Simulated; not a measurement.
# Bi2Ag2K4, LDA: a self-consistent calculation at fixed positions

Program: an electronic-structure code (development build), plane waves with its own PAW datasets. The cell is a crystal's, with a point defect. It was generated, and needn't be a real material.

## Input

Lengths are in Å, energies in eV and positions fractional. Keys for the starting density, mixing and convergence are left out.

```yaml
crystal:
  lattice:
    - [5.165349, 4.167923, -0.047365]
    - [5.18417, -4.191639, 0.010076]
    - [0.022352, 0.043389, -6.250626]
  atoms:
    - { symbol: Bi, position: [0.229291, 0.773703, 0.755469] }
    - { symbol: Bi, position: [0.77306, 0.24174, 0.266826] }
    - { symbol: Ag, position: [0.500736, 0.506142, 0.002681] }
    - { symbol: K, position: [0.490698, 0.498297, 0.502926] }
    - { symbol: Ag, position: [0.679972, 0.963892, 0.755219] }
    - { symbol: K, position: [0.319101, 0.025762, 0.233967] }
    - { symbol: K, position: [0.976613, 0.688547, 0.251425] }
    - { symbol: K, position: [0.013808, 0.320003, 0.769739] }
kpoints:
  mp_grid: { grid: [3, 3, 3], shift: [0.5, 0.0, 0.0] }
magnetization:
  spin_polarized: false
scf:
  occupations: { method: methfessel_paxton, width: 0.1036 }
  lower_state_search: "off"
hamiltonian:
  pseudopotentials: { kind: paw }
  xc: lda
basis:
  ecutwfc: 420
```

## Result

- Free energy: -45072.1248 eV per cell, -5634.0156 eV per atom (its zero depends on the PAW datasets)
- Energy extrapolated to zero smearing: -45072.1256 eV per cell
- Valence electrons: 104
- k-points at the start of the run: 14
- Spin: not polarised

Electrons near each atom are the smooth valence density's integral over a sphere (radii in Å: Bi 1.40, Ag 1.40, K 1.40). The spheres may overlap, only waves up to 11 Å⁻¹ are summed, and the values aren't ionic charges.

| Atom | Electrons |
|---|---|
| Bi 1 | 12.97 |
| Bi 2 | 12.98 |
| Ag 3 | 18.06 |
| K 4 | 8.09 |
| Ag 5 | 17.82 |
| K 6 | 7.84 |
| K 7 | 7.84 |
| K 8 | 7.84 |

Long-wave Fourier components of the smooth valence density, as the integral over the cell of the density times exp(-iG·r), in electrons:

| h k l | d, Å | Re | Im |
|---|---|---|---|
| 0 1 0 | 6.518 | -3.96 | 3.30 |
| 1 0 0 | 6.488 | -16.8 | 8.87 |
| 0 0 1 | 6.250 | 11.0 | 9.54 |
| 1 1 0 | 5.175 | 26.1 | 5.51 |
| 1 0 1 | 4.536 | -5.50 | -5.28 |
| 0 1 -1 | 4.525 | 6.40 | -8.30 |
| 0 1 1 | 4.497 | -22.7 | 11.1 |
| 1 0 -1 | 4.467 | -12.2 | 2.62 |
| 1 -1 0 | 4.179 | -7.76 | 8.53 |
| 1 1 1 | 4.000 | 0.01 | -7.62 |
| 1 1 -1 | 3.972 | 13.9 | 3.93 |
| 1 -1 1 | 3.497 | -17.1 | -1.49 |
| 1 -1 -1 | 3.452 | 34.0 | 2.55 |
| 0 2 0 | 3.259 | 11.9 | 5.20 |

This state isn't known to be the ground state.
